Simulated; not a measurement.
# Ca12S11P, r2SCAN: a self-consistent calculation at fixed positions

Program: an electronic-structure code (development build), plane waves with its own PAW datasets. The cell is a crystal's, with a point defect. It was generated, and needn't be a real material.

## Input

Lengths are in Å, energies in eV and positions fractional. Keys for the starting density, mixing and convergence are left out.

```yaml
crystal:
  lattice:
    - [0.0, 5.69986666, 5.69986666]
    - [5.69986666, 0.0, 5.69986666]
    - [8.54979999, 8.54979999, 0.0]
  atoms:
    - { symbol: Ca, position: [0.0, 0.0, 0.0] }
    - { symbol: Ca, position: [0.0, 0.0, 0.333333333] }
    - { symbol: Ca, position: [0.006269173, 0.006269173, 0.662487218] }
    - { symbol: Ca, position: [0.006269173, 0.493730827, 0.004179448] }
    - { symbol: Ca, position: [0.0, 0.5, 0.333333333] }
    - { symbol: Ca, position: [0.006269173, 0.493730827, 0.662487218] }
    - { symbol: Ca, position: [0.493730827, 0.006269173, 0.004179448] }
    - { symbol: Ca, position: [0.5, 0.0, 0.333333333] }
    - { symbol: Ca, position: [0.493730827, 0.006269173, 0.662487218] }
    - { symbol: Ca, position: [0.493730827, 0.493730827, 0.004179448] }
    - { symbol: Ca, position: [0.5, 0.5, 0.333333333] }
    - { symbol: Ca, position: [0.5, 0.5, 0.666666667] }
    - { symbol: S, position: [0.25, 0.25, 0.166666667] }
    - { symbol: S, position: [0.25, 0.25, 0.5] }
    - { symbol: S, position: [0.25, 0.25, 0.833333333] }
    - { symbol: S, position: [0.25, 0.75, 0.166666667] }
    - { symbol: S, position: [0.25, 0.75, 0.5] }
    - { symbol: S, position: [0.25, 0.75, 0.833333333] }
    - { symbol: S, position: [0.75, 0.25, 0.166666667] }
    - { symbol: S, position: [0.75, 0.25, 0.5] }
    - { symbol: S, position: [0.75, 0.25, 0.833333333] }
    - { symbol: S, position: [0.75, 0.75, 0.166666667] }
    - { symbol: S, position: [0.75, 0.75, 0.5] }
    - { symbol: P, position: [0.75, 0.75, 0.833333333], spin: 1.0 }
kpoints:
  mp_grid: { grid: [3, 3, 2], shift: [0.5, 0.5, 0.5] }
magnetization:
  spin_polarized: true
scf:
  occupations: { method: fermi_dirac }
hamiltonian:
  pseudopotentials: { kind: paw }
  xc: r2scan
basis:
  ecutwfc: 500
```

## Result

- Free energy: -32638.5812 eV per cell, -1359.9409 eV per atom (its zero depends on the PAW datasets)
- Energy extrapolated to zero smearing: -32638.5050 eV per cell
- Valence electrons: 191
- k-points at the start of the run: 6
- Spin: collinear
- Total spin moment of the cell: about 0.9 μB

Electrons near each atom are the smooth valence density's integral over a sphere (radii in Å: Ca 1.40, S 1.32, P 1.39). The spheres may overlap, only waves up to 11 Å⁻¹ are summed, and the values aren't ionic charges. The spin moments are the program's own, from other spheres that don't overlap.

| Atom | Electrons | Spin moment, μB |
|---|---|---|
| Ca 1 | 8.43 | 0.00 |
| Ca 2 | 8.43 | 0.00 |
| Ca 3 | 8.45 | 0.01 |
| Ca 4 | 8.45 | 0.01 |
| Ca 5 | 8.43 | 0.00 |
| Ca 6 | 8.45 | 0.01 |
| Ca 7 | 8.45 | 0.01 |
| Ca 8 | 8.43 | 0.00 |
| Ca 9 | 8.45 | 0.01 |
| Ca 10 | 8.45 | 0.01 |
| Ca 11 | 8.43 | 0.00 |
| Ca 12 | 8.43 | 0.00 |
| S 13 | 5.46 | 0.01 |
| S 14 | 5.46 | 0.01 |
| S 15 | 5.42 | 0.03 |
| S 16 | 5.43 | 0.01 |
| S 17 | 5.43 | 0.01 |
| S 18 | 5.42 | 0.03 |
| S 19 | 5.43 | 0.01 |
| S 20 | 5.43 | 0.01 |
| S 21 | 5.42 | 0.03 |
| S 22 | 5.42 | 0.01 |
| S 23 | 5.42 | 0.01 |
| P 24 | 4.41 | 0.50 |

Long-wave Fourier components of the smooth valence density, as its integral over the cell times exp(-iG·r), in electrons:

| h k l | d, Å | Re | Im |
|---|---|---|---|
| 0 0 1 | 9.873 | -1.11 | -1.93 |
| 1 1 1 | 6.981 | 1.25 | 2.17 |
| 0 1 0 | 6.582 | 0.00 | -2.93 |
| 0 1 1 | 6.582 | 1.50 | -0.87 |
| 1 0 0 | 6.582 | 0.00 | -2.93 |
| 1 0 1 | 6.582 | 1.50 | -0.87 |
| 1 1 2 | 5.700 | -1.39 | 2.40 |
| 1 1 0 | 5.700 | 0.95 | 0.00 |
| 0 0 2 | 4.936 | 1.52 | -2.64 |
| 0 1 2 | 4.789 | 0.38 | 0.22 |
| 1 0 2 | 4.789 | 0.38 | 0.22 |
| 0 1 -1 | 4.789 | -1.78 | -1.03 |
| 1 0 -1 | 4.789 | -1.78 | -1.03 |
| 1 1 3 | 4.030 | -0.93 | 0.00 |

This state isn't known to be the ground state.
